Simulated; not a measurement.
# Ta8Ni6, r2SCAN: a self-consistent calculation at fixed positions

Program: an electronic-structure code (development build), plane waves with its own PAW datasets. The system is an isolated atom, molecule or cluster in a periodic box.

## Input

Lengths are in Å, energies in eV and positions fractional. Keys for the starting density, mixing and convergence are left out.

```yaml
crystal:
  lattice:
    - [15.173769, 0.0, 0.0]
    - [0.0, 14.814204, 0.0]
    - [0.0, 0.0, 15.092624]
  atoms:
    - { symbol: Ta, position: [0.458250236, 0.503935329, 0.493990209] }
    - { symbol: Ni, position: [0.560867711, 0.398282567, 0.450489402] }
    - { symbol: Ni, position: [0.333029377, 0.431455854, 0.43794192] }
    - { symbol: Ni, position: [0.475001967, 0.651803218, 0.515346544] }
    - { symbol: Ni, position: [0.480217096, 0.597972826, 0.373953474] }
    - { symbol: Ta, position: [0.35404845, 0.535306109, 0.319600442] }
    - { symbol: Ni, position: [0.335510645, 0.485055011, 0.575254258] }
    - { symbol: Ta, position: [0.440399829, 0.325607039, 0.403184089] }
    - { symbol: Ni, position: [0.564808049, 0.449587189, 0.59227858] }
    - { symbol: Ta, position: [0.353975758, 0.640221145, 0.606460355] }
    - { symbol: Ta, position: [0.434680303, 0.430515706, 0.680399558] }
    - { symbol: Ta, position: [0.6821087, 0.467796349, 0.509454942] }
    - { symbol: Ta, position: [0.606032501, 0.674392961, 0.434436845] }
    - { symbol: Ta, position: [0.3178913, 0.32812839, 0.555132357] }
kpoints:
  mp_grid: { grid: [1, 1, 1], shift: [0.0, 0.0, 0.0] }
magnetization:
  spin_polarized: false
scf:
  occupations: { method: fermi_dirac, width: 0.0561 }
  lower_state_search: "off"
hamiltonian:
  pseudopotentials: { kind: paw }
  xc: r2scan
basis:
  ecutwfc: 500
```

## Result

- Free energy: -114582.7847 eV per cell, -8184.4846 eV per atom (its zero depends on the PAW datasets)
- Energy extrapolated to zero smearing: -114582.6614 eV per cell
- Valence electrons: 212
- k-points at the start of the run: 1
- Spin: not polarised

Electrons near each atom are the smooth valence density's integral over a sphere (radii in Å: Ta 1.40, Ni 1.38). The spheres may overlap, only waves up to 11 Å⁻¹ are summed, and the values aren't ionic charges.

| Atom | Electrons |
|---|---|
| Ta 1 | 11.82 |
| Ni 2 | 18.29 |
| Ni 3 | 18.43 |
| Ni 4 | 18.23 |
| Ni 5 | 18.10 |
| Ta 6 | 11.05 |
| Ni 7 | 18.53 |
| Ta 8 | 11.18 |
| Ni 9 | 18.22 |
| Ta 10 | 11.06 |
| Ta 11 | 11.07 |
| Ta 12 | 11.16 |
| Ta 13 | 11.00 |
| Ta 14 | 11.14 |

Long-wave Fourier components of the smooth valence density, as its integral over the cell times exp(-iG·r), in electrons:

| h k l | d, Å | Re | Im |
|---|---|---|---|
| 1 0 0 | 15.174 | -157 | -46.9 |
| 0 0 1 | 15.093 | -174 | -5.20 |
| 0 1 0 | 14.814 | -164 | -6.59 |
| 1 0 1 | 10.701 | 131 | 39.7 |
| 1 0 -1 | 10.701 | 125 | 26.0 |
| 1 1 0 | 10.600 | 112 | 35.5 |
| 1 -1 0 | 10.600 | 129 | 37.4 |
| 0 1 1 | 10.572 | 140 | 8.02 |
| 0 1 -1 | 10.572 | 126 | 4.63 |
| 1 1 1 | 8.674 | -93.7 | -22.2 |
| 1 1 -1 | 8.674 | -83.6 | -24.6 |
| 1 -1 1 | 8.674 | -98.7 | -31.9 |
| 1 -1 -1 | 8.674 | -113 | -20.2 |
| 2 0 0 | 7.587 | 48.6 | 47.7 |

This state isn't known to be the ground state.
